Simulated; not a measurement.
# Cr2B8, PBE: a self-consistent calculation at fixed positions

Program: an electronic-structure code (development build), plane waves with its own PAW datasets. The cell is disordered. It was generated, and needn't be a real material.

## Input

Lengths are in Å, energies in eV and positions fractional. Keys for the starting density, mixing and convergence are left out.

```yaml
crystal:
  lattice:
    - [3.330811, 0.038857, -3.127777]
    - [-0.671397, 5.138757, -0.661386]
    - [1.290225, -0.281193, 3.812719]
  atoms:
    - { symbol: Cr, position: [0.201929, 0.114016, 0.361436] }
    - { symbol: Cr, position: [0.862355, 0.75718, 0.751648] }
    - { symbol: B, position: [0.272603, 0.551733, 0.684377] }
    - { symbol: B, position: [0.497729, 0.994248, 0.89457] }
    - { symbol: B, position: [0.341399, 0.684301, 0.324322] }
    - { symbol: B, position: [0.071739, 0.31145, 0.828756] }
    - { symbol: B, position: [0.650989, 0.671229, 0.128735] }
    - { symbol: B, position: [0.502499, 0.35355, 0.191043] }
    - { symbol: B, position: [0.651405, 0.375088, 0.76581] }
    - { symbol: B, position: [0.73868, 0.064578, 0.419835] }
kpoints:
  mp_grid: { grid: [4, 4, 5], shift: [0.0, 0.0, 0.0] }
magnetization:
  spin_polarized: false
scf:
  occupations: { method: fermi_dirac }
  lower_state_search: "off"
hamiltonian:
  pseudopotentials: { kind: paw }
  xc: pbe
basis:
  ecutwfc: 420
```

## Result

- Free energy: -7995.5362 eV per cell, -799.5536 eV per atom (its zero depends on the PAW datasets)
- Energy extrapolated to zero smearing: -7995.4418 eV per cell
- Valence electrons: 52
- k-points at the start of the run: 42
- Spin: not polarised

Electrons near each atom are the smooth valence density's integral over a sphere (radii in Å: Cr 1.40, B 1.15). The spheres may overlap, only waves up to 11 Å⁻¹ are summed, and the values aren't ionic charges.

| Atom | Electrons |
|---|---|
| Cr 1 | 13.82 |
| Cr 2 | 13.84 |
| B 3 | 3.05 |
| B 4 | 2.76 |
| B 5 | 2.87 |
| B 6 | 3.02 |
| B 7 | 3.16 |
| B 8 | 3.03 |
| B 9 | 3.10 |
| B 10 | 2.98 |

Long-wave Fourier components of the smooth valence density, as its integral over the cell times exp(-iG·r), in electrons:

| h k l | d, Å | Re | Im |
|---|---|---|---|
| 0 1 0 | 5.057 | 5.95 | 2.61 |
| 1 0 0 | 4.135 | 4.76 | -1.44 |
| 0 0 1 | 3.554 | -5.54 | 3.14 |
| 1 0 -1 | 3.541 | 10.8 | 0.48 |
| 1 -1 0 | 3.381 | 15.5 | -8.25 |
| 0 1 -1 | 3.328 | 6.99 | 9.89 |
| 1 1 -1 | 3.147 | 12.4 | 8.93 |
| 1 1 0 | 3.047 | -9.22 | -1.32 |
| 1 -1 -1 | 2.705 | -5.19 | 1.74 |
| 0 1 1 | 2.615 | -15.3 | -1.74 |
| 0 2 0 | 2.528 | -6.87 | -7.64 |
| 0 2 -1 | 2.359 | 6.76 | 13.4 |
| 1 -2 0 | 2.266 | 2.69 | -4.69 |
| 1 0 1 | 2.262 | -12.5 | 9.13 |

This state isn't known to be the ground state.
